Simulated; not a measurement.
# F6KAgCs2, r2SCAN: a self-consistent calculation at fixed positions

Program: an electronic-structure code (development build), plane waves with its own PAW datasets. The cell is strained, with displaced atoms. It was generated, and needn't be a real material.

## Input

Lengths are in Å, energies in eV and positions fractional. Keys for the starting density, mixing and convergence are left out.

```yaml
crystal:
  lattice:
    - [-0.081771, 4.59007, 4.530874]
    - [4.429928, -0.180158, 4.62926]
    - [4.422252, 4.68078, -0.172481]
  atoms:
    - { symbol: F, position: [0.740195, 0.204504, 0.263936] }
    - { symbol: F, position: [0.221994, 0.78005, 0.231506] }
    - { symbol: F, position: [0.221899, 0.763508, 0.772689] }
    - { symbol: F, position: [0.777215, 0.248879, 0.753147] }
    - { symbol: F, position: [0.230003, 0.237208, 0.775982] }
    - { symbol: F, position: [0.76156, 0.780512, 0.201771] }
    - { symbol: K, position: [0.50291, 0.478524, 0.522609] }
    - { symbol: Ag, position: [0.983115, 0.011647, 0.00706] }
    - { symbol: Cs, position: [0.242797, 0.237544, 0.229101] }
    - { symbol: Cs, position: [0.746261, 0.75169, 0.765784] }
kpoints:
  mp_grid: { grid: [4, 4, 4], shift: [0.5, 0.0, 0.0] }
magnetization:
  spin_polarized: false
scf:
  occupations: { method: fermi_dirac }
  lower_state_search: "off"
hamiltonian:
  pseudopotentials: { kind: paw }
  xc: r2scan
basis:
  ecutwfc: 500
```

## Result

- Free energy: -25382.1942 eV per cell, -2538.2194 eV per atom (its zero depends on the PAW datasets)
- Energy extrapolated to zero smearing: -25382.0691 eV per cell
- Valence electrons: 88
- k-points at the start of the run: 32
- Spin: not polarised

Electrons near each atom are the smooth valence density's integral over a sphere (radii in Å: F 0.96, K 1.40, Ag 1.40, Cs 1.40). The spheres may overlap, only waves up to 11 Å⁻¹ are summed, and the values aren't ionic charges.

| Atom | Electrons |
|---|---|
| F 1 | 6.69 |
| F 2 | 6.66 |
| F 3 | 6.66 |
| F 4 | 6.68 |
| F 5 | 6.67 |
| F 6 | 6.67 |
| K 7 | 7.95 |
| Ag 8 | 17.94 |
| Cs 9 | 6.69 |
| Cs 10 | 6.68 |

Long-wave Fourier components of the smooth valence density, as the integral over the cell of the density times exp(-iG·r), in electrons:

| h k l | d, Å | Re | Im |
|---|---|---|---|
| 0 1 0 | 5.432 | 15.1 | -2.09 |
| 0 0 1 | 5.421 | 14.8 | 0.57 |
| 1 0 0 | 5.292 | 13.4 | 1.93 |
| 1 1 1 | 5.165 | 10.9 | -0.03 |
| 1 0 1 | 4.719 | 24.4 | -0.03 |
| 1 1 0 | 4.660 | 24.1 | 2.56 |
| 0 1 1 | 4.466 | 24.5 | -2.53 |
| 0 1 -1 | 3.416 | 15.3 | 6.75 |
| 1 -1 0 | 3.277 | 14.6 | 1.22 |
| 1 0 -1 | 3.252 | 14.7 | 0.04 |
| 2 1 1 | 3.224 | 13.8 | 3.96 |
| 1 1 2 | 3.211 | 13.4 | 0.29 |
| 1 2 1 | 3.197 | 14.3 | -3.25 |
| 1 -1 1 | 2.885 | 9.31 | 2.76 |

This state isn't known to be the ground state.
